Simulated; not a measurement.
# Lu2Cl8Gd2, PBE: a self-consistent calculation at fixed positions

Program: an electronic-structure code (development build), plane waves with its own PAW datasets. The cell is a known structure type with other elements put in, at an estimated volume. It was generated, and needn't be a real material.

## Input

Lengths are in Å, energies in eV and positions fractional. Keys for the starting density, mixing and convergence are left out.

```yaml
crystal:
  lattice:
    - [0.0, 6.637722, 0.0]
    - [6.637722, 0.0, 0.0]
    - [3.318861, 3.318861, -6.759426]
  atoms:
    - { symbol: Lu, position: [0.375, 0.125, 0.75] }
    - { symbol: Lu, position: [0.625, 0.875, 0.25] }
    - { symbol: Cl, position: [0.8758, 0.6733, 0.0894] }
    - { symbol: Cl, position: [0.1733, 0.0348, 0.5894] }
    - { symbol: Cl, position: [0.5348, 0.2373, 0.0894] }
    - { symbol: Cl, position: [0.7373, 0.3758, 0.5894] }
    - { symbol: Cl, position: [0.1242, 0.3267, 0.9106] }
    - { symbol: Cl, position: [0.8267, 0.9652, 0.4106] }
    - { symbol: Cl, position: [0.4652, 0.7627, 0.9106] }
    - { symbol: Cl, position: [0.2627, 0.6242, 0.4106] }
    - { symbol: Gd, position: [0.875, 0.625, 0.75] }
    - { symbol: Gd, position: [0.125, 0.375, 0.25] }
kpoints:
  mp_grid: { grid: [3, 3, 3], shift: [0.0, 0.0, 0.5] }
magnetization:
  spin_polarized: false
scf:
  occupations: { method: fermi_dirac, width: 0.0277 }
  lower_state_search: "off"
hamiltonian:
  pseudopotentials: { kind: paw }
  xc: pbe
basis:
  ecutwfc: 420
```

## Result

- Free energy: -56771.6482 eV per cell, -4730.9707 eV per atom (its zero depends on the PAW datasets)
- Energy extrapolated to zero smearing: -56771.5597 eV per cell
- Valence electrons: 142
- k-points at the start of the run: 6
- Spin: not polarised

Electrons near each atom are the smooth valence density's integral over a sphere (radii in Å: Lu 1.40, Cl 1.28, Gd 1.40). The spheres may overlap, only waves up to 11 Å⁻¹ are summed, and the values aren't ionic charges.

| Atom | Electrons |
|---|---|
| Lu 1 | 23.11 |
| Lu 2 | 23.11 |
| Cl 3 | 6.33 |
| Cl 4 | 6.33 |
| Cl 5 | 6.33 |
| Cl 6 | 6.33 |
| Cl 7 | 6.33 |
| Cl 8 | 6.33 |
| Cl 9 | 6.33 |
| Cl 10 | 6.33 |
| Gd 11 | 15.94 |
| Gd 12 | 15.94 |

Long-wave Fourier components of the smooth valence density, as its integral over the cell times exp(-iG·r), in electrons:

| h k l | d, Å | Re | Im |
|---|---|---|---|
| 0 1 0 | 5.958 | 8.40 | 0.00 |
| 0 1 1 | 5.958 | 8.40 | 0.00 |
| 1 0 0 | 5.958 | -8.40 | 0.00 |
| 1 0 1 | 5.958 | 8.40 | 0.00 |
| 1 1 0 | 3.855 | -62.2 | 0.00 |
| 1 1 2 | 3.855 | 62.2 | 0.00 |
| 1 -1 1 | 3.855 | 62.2 | 0.00 |
| 1 -1 -1 | 3.855 | -62.2 | 0.00 |
| 0 1 2 | 3.728 | -18.3 | 0.00 |
| 0 1 -1 | 3.728 | -18.3 | 0.00 |
| 1 0 2 | 3.728 | 18.3 | 0.00 |
| 1 0 -1 | 3.728 | -18.3 | 0.00 |
| 0 0 2 | 3.380 | -45.9 | 0.00 |
| 0 2 1 | 3.319 | 36.1 | 0.00 |

A later search on this cell and these settings reached a state 12 meV per atom lower, so the state above isn't the ground state.
